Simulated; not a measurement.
# Bi2O4ClGd, r2SCAN: a self-consistent calculation at fixed positions

Program: an electronic-structure code (development build), plane waves with its own PAW datasets. The cell is a slab in vacuum. It was generated, and needn't be a real material.

## Input

Lengths are in Å, energies in eV and positions fractional. Keys for the starting density, mixing and convergence are left out.

```yaml
crystal:
  lattice:
    - [9.545278, 0.0, 0.0]
    - [0.009694, -3.773137, 0.0]
    - [0.0, 0.0, 19.84215193]
  atoms:
    - { symbol: Bi, position: [0.313018, 0.496812, 0.44269811] }
    - { symbol: Bi, position: [0.825607, 0.484728, 0.53338113] }
    - { symbol: O, position: [0.278909, 0.508457, 0.54733991] }
    - { symbol: O, position: [0.194689, 0.995088, 0.45614509] }
    - { symbol: O, position: [0.861455, 0.474545, 0.42838096] }
    - { symbol: O, position: [0.930826, 0.979637, 0.5178821] }
    - { symbol: Cl, position: [0.562157, 0.985191, 0.48727298] }
    - { symbol: Gd, position: [0.137602, 0.983603, 0.57161905] }
kpoints:
  mp_grid: { grid: [2, 5, 1], shift: [0.5, 0.5, 0.0] }
magnetization:
  spin_polarized: false
scf:
  occupations: { method: fermi_dirac }
hamiltonian:
  pseudopotentials: { kind: paw }
  xc: r2scan
efield:
  axis: 3
  dipole_correction: true
basis:
  ecutwfc: 500
```

## Result

- Free energy: -37516.7328 eV per cell, -4689.5916 eV per atom (its zero depends on the PAW datasets)
- Energy extrapolated to zero smearing: -37516.5881 eV per cell
- Valence electrons: 79
- k-points at the start of the run: 5
- Spin: not polarised

Electrons near each atom are the smooth valence density's integral over a sphere (radii in Å: Bi 1.40, O 0.95, Cl 1.28, Gd 1.40). The spheres may overlap, only waves up to 11 Å⁻¹ are summed, and the values aren't ionic charges.

| Atom | Electrons |
|---|---|
| Bi 1 | 12.68 |
| Bi 2 | 12.83 |
| O 3 | 5.68 |
| O 4 | 5.65 |
| O 5 | 5.37 |
| O 6 | 5.69 |
| Cl 7 | 6.16 |
| Gd 8 | 15.90 |

Long-wave Fourier components of the smooth valence density, as its integral over the cell times exp(-iG·r), in electrons:

| h k l | d, Å | Re | Im |
|---|---|---|---|
| 0 0 1 | 19.842 | -73.8 | 3.05 |
| 0 0 2 | 9.921 | 59.7 | -5.41 |
| 1 0 0 | 9.545 | 15.8 | -14.7 |
| 1 0 1 | 8.602 | -13.6 | 19.0 |
| 1 0 -1 | 8.602 | -15.0 | 6.80 |
| 1 0 2 | 6.878 | 9.80 | -18.8 |
| 1 0 -2 | 6.878 | 11.2 | 2.99 |
| 0 0 3 | 6.614 | -40.0 | 6.68 |
| 1 0 3 | 5.436 | -5.76 | 14.7 |
| 1 0 -3 | 5.436 | -4.98 | -12.5 |
| 0 0 4 | 4.960 | 19.2 | -6.84 |
| 2 0 0 | 4.773 | -19.2 | 7.33 |
| 2 0 1 | 4.640 | 24.4 | -6.85 |
| 2 0 -1 | 4.640 | 11.0 | -7.91 |

This state isn't known to be the ground state.
